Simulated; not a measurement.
# K2OsCl6, r2SCAN: a self-consistent calculation at fixed positions

Program: an electronic-structure code (development build), plane waves with its own PAW datasets. The cell is a known structure type with other elements put in, then strained and with its atoms displaced. It was generated, and needn't be a real material.

## Input

Lengths are in Å, energies in eV and positions fractional. Keys for the starting density, mixing and convergence are left out.

```yaml
crystal:
  lattice:
    - [-0.024955, 4.924823, 4.963382]
    - [5.06619, -0.133377, 5.071804]
    - [4.936486, 4.903541, -0.003672]
  atoms:
    - { symbol: K, position: [0.233499, 0.277528, 0.269151] }
    - { symbol: K, position: [0.766219, 0.716514, 0.783976] }
    - { symbol: Os, position: [0.011448, 0.983187, 0.025645] }
    - { symbol: Cl, position: [0.73854, 0.243928, 0.282763] }
    - { symbol: Cl, position: [0.245205, 0.734358, 0.247325] }
    - { symbol: Cl, position: [0.237511, 0.739456, 0.751253] }
    - { symbol: Cl, position: [0.743124, 0.296533, 0.750469] }
    - { symbol: Cl, position: [0.279934, 0.26568, 0.727842] }
    - { symbol: Cl, position: [0.737064, 0.765753, 0.221237] }
kpoints:
  mp_grid: { grid: [3, 3, 3], shift: [0.0, 0.5, 0.0] }
magnetization:
  spin_polarized: false
scf:
  occupations: { method: fermi_dirac }
  lower_state_search: "off"
hamiltonian:
  pseudopotentials: { kind: paw }
  xc: r2scan
basis:
  ecutwfc: 500
```

## Result

- Free energy: -20993.6868 eV per cell, -2332.6319 eV per atom (its zero depends on the PAW datasets)
- Energy extrapolated to zero smearing: -20993.5322 eV per cell
- Valence electrons: 76
- k-points at the start of the run: 14
- Spin: not polarised

Electrons near each atom are the smooth valence density's integral over a sphere (radii in Å: K 1.40, Os 1.40, Cl 1.28). The spheres may overlap, only waves up to 11 Å⁻¹ are summed, and the values aren't ionic charges.

| Atom | Electrons |
|---|---|
| K 1 | 7.78 |
| K 2 | 7.79 |
| Os 3 | 14.28 |
| Cl 4 | 6.13 |
| Cl 5 | 6.24 |
| Cl 6 | 6.13 |
| Cl 7 | 6.13 |
| Cl 8 | 6.11 |
| Cl 9 | 6.15 |

Long-wave Fourier components of the smooth valence density, as the integral over the cell of the density times exp(-iG·r), in electrons:

| h k l | d, Å | Re | Im |
|---|---|---|---|
| 0 1 0 | 5.922 | 8.10 | 1.42 |
| 1 0 0 | 5.754 | 13.2 | -0.79 |
| 0 0 1 | 5.721 | 13.0 | -1.89 |
| 1 1 1 | 5.715 | 13.0 | -1.85 |
| 1 1 0 | 5.018 | 9.66 | 2.55 |
| 0 1 1 | 5.011 | 9.74 | 1.62 |
| 1 0 1 | 4.978 | 9.51 | -0.34 |
| 1 -1 0 | 3.587 | 12.7 | -3.05 |
| 1 2 1 | 3.582 | 12.2 | -2.73 |
| 0 1 -1 | 3.573 | 12.6 | 9.33 |
| 1 0 -1 | 3.510 | 13.2 | 3.34 |
| 2 1 1 | 3.496 | 13.1 | -2.42 |
| 1 1 2 | 3.479 | 12.2 | -3.99 |
| 0 2 1 | 3.070 | 10.5 | 0.53 |

This state isn't known to be the ground state.
